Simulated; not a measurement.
# Pb2F2Br2, LDA: a self-consistent calculation at fixed positions

Program: an electronic-structure code (development build), plane waves with its own PAW datasets. The cell is a slab in vacuum. It was generated, and needn't be a real material.

## Input

Lengths are in Å, energies in eV and positions fractional. Keys for the starting density, mixing and convergence are left out.

```yaml
crystal:
  lattice:
    - [4.164839, 0.0, 0.0]
    - [-0.172491, 7.525434, 0.0]
    - [0.0, 0.0, 21.18967019]
  atoms:
    - { symbol: Pb, position: [0.524301, 0.198234, 0.43938163] }
    - { symbol: Pb, position: [0.03132, 0.802165, 0.53533126] }
    - { symbol: F, position: [0.987776, 0.022552, 0.45540585] }
    - { symbol: F, position: [0.550133, 0.006102, 0.56061837] }
    - { symbol: Br, position: [0.498571, 0.6378, 0.45094423] }
    - { symbol: Br, position: [0.054002, 0.387054, 0.54192242] }
kpoints:
  mp_grid: { grid: [4, 3, 1], shift: [0.0, 0.5, 0.0] }
magnetization:
  spin_polarized: false
scf:
  occupations: { method: fermi_dirac }
hamiltonian:
  pseudopotentials: { kind: paw }
  xc: lda
basis:
  ecutwfc: 420
```

## Result

- Free energy: -30181.2428 eV per cell, -5030.2071 eV per atom (its zero depends on the PAW datasets)
- Energy extrapolated to zero smearing: -30181.2427 eV per cell
- Valence electrons: 56
- k-points at the start of the run: 7
- Spin: not polarised

Electrons near each atom are the smooth valence density's integral over a sphere (radii in Å: Pb 1.40, F 0.96, Br 1.40). The spheres may overlap, only waves up to 11 Å⁻¹ are summed, and the values aren't ionic charges.

| Atom | Electrons |
|---|---|
| Pb 1 | 11.68 |
| Pb 2 | 11.76 |
| F 3 | 6.63 |
| F 4 | 6.57 |
| Br 5 | 6.03 |
| Br 6 | 5.97 |

Long-wave Fourier components of the smooth valence density, as the integral over the cell of the density times exp(-iG·r), in electrons:

| h k l | d, Å | Re | Im |
|---|---|---|---|
| 0 0 1 | 21.190 | -52.6 | -1.61 |
| 0 0 2 | 10.595 | 43.2 | 2.67 |
| 0 1 0 | 7.525 | 12.7 | -0.51 |
| 0 1 1 | 7.091 | -16.2 | 0.17 |
| 0 1 -1 | 7.091 | -7.65 | -0.13 |
| 0 0 3 | 7.063 | -29.8 | -2.84 |
| 0 1 2 | 6.135 | 17.5 | 1.07 |
| 0 1 -2 | 6.135 | 1.79 | 1.51 |
| 0 0 4 | 5.297 | 15.0 | 2.13 |
| 0 1 3 | 5.150 | -16.5 | -2.91 |
| 0 1 -3 | 5.150 | 3.97 | -3.16 |
| 0 1 4 | 4.332 | 13.5 | 4.87 |
| 0 1 -4 | 4.332 | -8.85 | 4.57 |
| 0 0 5 | 4.238 | -1.38 | -0.81 |

This state isn't known to be the ground state.
